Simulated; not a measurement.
# Cs2Eu2Cl6, r2SCAN +U: a self-consistent calculation at fixed positions

Program: an electronic-structure code (development build), plane waves with its own PAW datasets. The cell matches entry 2101581 of the Crystallography Open Database, at 0.985 times its volume per atom.

## Input

Lengths are in Å, energies in eV and positions fractional. Keys for the starting density, mixing and convergence are left out.

```yaml
crystal:
  lattice:
    - [5.56014128, 5.56014128, 0.0]
    - [5.56014128, -5.56014128, 0.0]
    - [0.0, 0.0, 5.59098673]
  symmetry: { detect: false, time_reversal: true }
  atoms:
    - { symbol: Cs, position: [0.0, 0.0, 0.0] }
    - { symbol: Cs, position: [0.5, 0.5, 0.0] }
    - { symbol: Eu, position: [0.0, 0.5, 0.512], spin: 7.0 }
    - { symbol: Eu, position: [0.5, 0.0, 0.512], spin: 7.0 }
    - { symbol: Cl, position: [0.0, 0.5, 0.974] }
    - { symbol: Cl, position: [0.5, 0.0, 0.974] }
    - { symbol: Cl, position: [0.25, 0.75, 0.5] }
    - { symbol: Cl, position: [0.75, 0.25, 0.5] }
    - { symbol: Cl, position: [0.25, 0.25, 0.5] }
    - { symbol: Cl, position: [0.75, 0.75, 0.5] }
kpoints:
  mp_grid: { grid: [3, 3, 3], shift: [0.0, 0.0, 0.5] }
magnetization:
  spin_polarized: true
scf:
  occupations: { method: gaussian, width: 0.0188 }
  lower_state_search: standard
hamiltonian:
  pseudopotentials: { kind: paw }
  xc: r2scan
  hubbard:
    projectors: all-electron-ortho-atomic
    sites: [{ species: Eu, l: f, u_eff: 7.4 }]
basis:
  ecutwfc: 500
```

## Result

- Free energy: -35458.4196 eV per cell, -3545.8420 eV per atom (its zero depends on the PAW datasets)
- Energy extrapolated to zero smearing: -35458.4196 eV per cell
- Valence electrons: 94
- k-points at the start of the run: 14
- Spin: collinear
- Total spin moment of the cell: about 0.0 μB

Electrons near each atom are the smooth valence density's integral over a sphere (radii in Å: Cs 1.40, Eu 1.40, Cl 1.28). The spheres may overlap, only waves up to 11 Å⁻¹ are summed, and the values aren't ionic charges. The spin moments are the program's own, from other spheres that don't overlap.

| Atom | Electrons | Spin moment, μB |
|---|---|---|
| Cs 1 | 6.66 | 0.00 |
| Cs 2 | 6.66 | 0.00 |
| Eu 3 | 14.93 | 6.83 |
| Eu 4 | 14.93 | -6.83 |
| Cl 5 | 6.28 | -0.02 |
| Cl 6 | 6.28 | 0.02 |
| Cl 7 | 6.27 | 0.00 |
| Cl 8 | 6.27 | 0.00 |
| Cl 9 | 6.27 | 0.00 |
| Cl 10 | 6.27 | 0.00 |

Long-wave Fourier components of the smooth valence density, as its integral over the cell times exp(-iG·r), in electrons:

| h k l | d, Å | Re | Im |
|---|---|---|---|
| 0 0 1 | 5.591 | -27.3 | 4.04 |
| 1 1 0 | 5.560 | -27.1 | 0.00 |
| 1 -1 0 | 5.560 | -27.1 | 0.00 |
| 1 1 1 | 3.942 | 23.3 | -3.39 |
| 1 1 -1 | 3.942 | 23.3 | 3.39 |
| 1 -1 1 | 3.942 | 23.4 | -3.39 |
| 1 -1 -1 | 3.942 | 23.4 | 3.39 |
| 0 2 0 | 3.932 | 23.3 | 0.00 |
| 2 0 0 | 3.932 | 23.3 | 0.00 |
| 0 2 1 | 3.216 | 9.34 | 2.87 |
| 0 2 -1 | 3.216 | 9.34 | -2.87 |
| 2 0 1 | 3.216 | 9.34 | 2.87 |
| 2 0 -1 | 3.216 | 9.34 | -2.87 |
| 0 0 2 | 2.796 | 42.2 | -0.65 |

This state isn't known to be the ground state.
